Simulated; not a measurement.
# CSeH2, r2SCAN: a self-consistent calculation at fixed positions

Program: an electronic-structure code (development build), plane waves with its own PAW datasets. The system is an isolated atom, molecule or cluster in a periodic box.

## Input

Lengths are in Å, energies in eV and positions fractional. Keys for the starting density, mixing and convergence are left out.

```yaml
crystal:
  lattice:
    - [8.886258, 0.0, 0.0]
    - [0.0, 10.364297, 0.0]
    - [0.0, 0.0, 10.27103]
  atoms:
    - { symbol: C, position: [0.501720053, 0.480969401, 0.494609838] }
    - { symbol: Se, position: [0.542788652, 0.607990977, 0.604431284] }
    - { symbol: H, position: [0.506975567, 0.392009023, 0.514137951] }
    - { symbol: H, position: [0.457211348, 0.518127313, 0.395568716] }
kpoints:
  mp_grid: { grid: [1, 1, 1], shift: [0.0, 0.0, 0.0] }
magnetization:
  spin_polarized: false
scf:
  occupations: { method: fermi_dirac }
  lower_state_search: "off"
hamiltonian:
  pseudopotentials: { kind: paw }
  xc: r2scan
basis:
  ecutwfc: 500
```

## Result

- Free energy: -5759.4968 eV per cell, -1439.8742 eV per atom (its zero depends on the PAW datasets)
- Energy extrapolated to zero smearing: -5759.4965 eV per cell
- Valence electrons: 22
- k-points at the start of the run: 1
- Spin: not polarised

Electrons near each atom are the smooth valence density's integral over a sphere (radii in Å: C 1.06, Se 1.40, H 0.66). The spheres may overlap, only waves up to 11 Å⁻¹ are summed, and the values aren't ionic charges.

| Atom | Electrons |
|---|---|
| C 1 | 4.28 |
| Se 2 | 15.21 |
| H 3 | 1.08 |
| H 4 | 0.79 |

Long-wave Fourier components of the smooth valence density, as its integral over the cell times exp(-iG·r), in electrons:

| h k l | d, Å | Re | Im |
|---|---|---|---|
| 0 1 0 | 10.364 | -17.5 | 8.80 |
| 0 0 1 | 10.271 | -17.7 | 8.84 |
| 1 0 0 | 8.886 | -20.2 | 3.92 |
| 0 1 1 | 7.295 | 8.57 | -13.1 |
| 0 1 -1 | 7.295 | 19.7 | -0.02 |
| 1 1 0 | 6.746 | 13.7 | -11.0 |
| 1 -1 0 | 6.746 | 18.5 | 5.13 |
| 1 0 1 | 6.720 | 13.8 | -11.1 |
| 1 0 -1 | 6.720 | 18.8 | 5.12 |
| 1 1 1 | 5.639 | -4.20 | 12.7 |
| 1 1 -1 | 5.639 | -18.3 | 3.65 |
| 1 -1 1 | 5.639 | -18.0 | 3.62 |
| 1 -1 -1 | 5.639 | -11.7 | -11.2 |
| 0 2 0 | 5.182 | 7.21 | -12.1 |

This state isn't known to be the ground state.
